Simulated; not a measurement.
# Pt6Eu2Si2, r2SCAN: a self-consistent calculation at fixed positions

Program: an electronic-structure code (development build), plane waves with its own PAW datasets. The cell is a known structure type with other elements put in, then strained and with its atoms displaced. It was generated, and needn't be a real material.

## Input

Lengths are in Å, energies in eV and positions fractional. Keys for the starting density, mixing and convergence are left out.

```yaml
crystal:
  lattice:
    - [5.711196, 0.000833, 0.000424]
    - [0.000833, 5.71282, -0.000227]
    - [0.000401, -0.000215, 5.391759]
  atoms:
    - { symbol: Pt, position: [0.996018, 0.469597, 0.152596] }
    - { symbol: Pt, position: [0.503081, 0.012874, 0.824892] }
    - { symbol: Pt, position: [0.247775, 0.236084, 0.487597] }
    - { symbol: Pt, position: [0.192068, 0.771765, 0.451581] }
    - { symbol: Pt, position: [0.773671, 0.762365, 0.543049] }
    - { symbol: Pt, position: [0.745432, 0.234332, 0.480535] }
    - { symbol: Eu, position: [0.975902, 0.968192, 0.015536] }
    - { symbol: Eu, position: [0.472628, 0.491085, 0.009083] }
    - { symbol: Si, position: [0.96483, 0.466581, 0.710418] }
    - { symbol: Si, position: [0.481854, 0.034315, 0.266291] }
kpoints:
  mp_grid: { grid: [3, 3, 4], shift: [0.5, 0.5, 0.0] }
magnetization:
  spin_polarized: false
scf:
  occupations: { method: fermi_dirac }
  lower_state_search: standard
hamiltonian:
  pseudopotentials: { kind: paw }
  xc: r2scan
basis:
  ecutwfc: 500
```

## Result

- Free energy: -94052.3735 eV per cell, -9405.2373 eV per atom (its zero depends on the PAW datasets)
- Energy extrapolated to zero smearing: -94052.2599 eV per cell
- Valence electrons: 150
- k-points at the start of the run: 19
- Spin: not polarised

Electrons near each atom are the smooth valence density's integral over a sphere (radii in Å: Pt 1.40, Eu 1.40, Si 1.40). The spheres may overlap, only waves up to 11 Å⁻¹ are summed, and the values aren't ionic charges.

| Atom | Electrons |
|---|---|
| Pt 1 | 17.32 |
| Pt 2 | 17.29 |
| Pt 3 | 17.41 |
| Pt 4 | 17.28 |
| Pt 5 | 17.37 |
| Pt 6 | 17.47 |
| Eu 7 | 14.76 |
| Eu 8 | 14.72 |
| Si 9 | 4.39 |
| Si 10 | 4.50 |

Long-wave Fourier components of the smooth valence density, as its integral over the cell times exp(-iG·r), in electrons:

| h k l | d, Å | Re | Im |
|---|---|---|---|
| 0 1 0 | 5.713 | 6.19 | -3.45 |
| 1 0 0 | 5.711 | 7.60 | 1.53 |
| 0 0 1 | 5.392 | -17.3 | -4.65 |
| 1 1 0 | 4.040 | -7.57 | 11.1 |
| 1 -1 0 | 4.038 | -5.23 | -6.02 |
| 0 1 -1 | 3.921 | -3.41 | -17.0 |
| 0 1 1 | 3.921 | -9.81 | 18.6 |
| 1 0 1 | 3.921 | -12.1 | -21.1 |
| 1 0 -1 | 3.920 | 2.40 | 19.6 |
| 1 1 1 | 3.233 | 6.30 | -9.63 |
| 1 1 -1 | 3.233 | 9.80 | 9.13 |
| 1 -1 1 | 3.232 | 7.53 | 11.8 |
| 1 -1 -1 | 3.232 | 6.73 | 3.61 |
| 0 2 0 | 2.856 | -1.63 | 7.27 |

This state isn't known to be the ground state.
